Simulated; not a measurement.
# C2K2, PBE: a self-consistent calculation at fixed positions

Program: an electronic-structure code (development build), plane waves with its own PAW datasets. The cell is a crystal's, with a point defect. It was generated, and needn't be a real material.

## Input

Lengths are in Å, energies in eV and positions fractional. Keys for the starting density, mixing and convergence are left out.

```yaml
crystal:
  lattice:
    - [-0.128862, 4.617257, 0.087026]
    - [4.017056, -2.420365, -0.13318]
    - [1.419981, 2.129387, -7.383634]
  atoms:
    - { symbol: C, position: [0.999303, 0.020312, 0.020234] }
    - { symbol: K, position: [0.002843, 0.53267, 0.485247] }
    - { symbol: C, position: [0.489735, 0.787965, 0.71593] }
    - { symbol: K, position: [0.516548, 0.312427, 0.244198] }
kpoints:
  mp_grid: { grid: [5, 5, 3], shift: [0.0, 0.5, 0.5] }
magnetization:
  spin_polarized: false
scf:
  occupations: { method: fermi_dirac }
  lower_state_search: "off"
hamiltonian:
  pseudopotentials: { kind: paw }
  xc: pbe
basis:
  ecutwfc: 420
```

## Result

- Free energy: -3564.3502 eV per cell, -891.0875 eV per atom (its zero depends on the PAW datasets)
- Energy extrapolated to zero smearing: -3564.2537 eV per cell
- Valence electrons: 26
- k-points at the start of the run: 38
- Spin: not polarised

Electrons near each atom are the smooth valence density's integral over a sphere (radii in Å: C 1.06, K 1.40). The spheres may overlap, only waves up to 11 Å⁻¹ are summed, and the values aren't ionic charges.

| Atom | Electrons |
|---|---|
| C 1 | 2.96 |
| K 2 | 7.84 |
| C 3 | 2.96 |
| K 4 | 7.84 |

Long-wave Fourier components of the smooth valence density, as its integral over the cell times exp(-iG·r), in electrons:

| h k l | d, Å | Re | Im |
|---|---|---|---|
| 0 0 1 | 7.388 | -4.50 | -5.27 |
| 1 -1 0 | 4.051 | -2.28 | -3.89 |
| 0 1 0 | 3.855 | -4.69 | -1.93 |
| 1 0 1 | 3.824 | -1.98 | 2.46 |
| 0 1 1 | 3.769 | 0.24 | 0.73 |
| 1 -1 1 | 3.762 | 0.45 | -1.65 |
| 0 0 2 | 3.694 | 0.07 | -1.12 |
| 1 0 0 | 3.679 | 0.04 | 0.40 |
| 1 -1 -1 | 3.374 | 15.7 | 2.75 |
| 1 0 2 | 3.169 | 14.6 | 1.23 |
| 0 1 -1 | 3.150 | 14.0 | -4.69 |
| 0 1 2 | 3.013 | -1.05 | 1.97 |
| 1 0 -1 | 2.936 | -3.22 | -2.01 |
| 1 -1 2 | 2.923 | -2.88 | 1.02 |

This state isn't known to be the ground state.
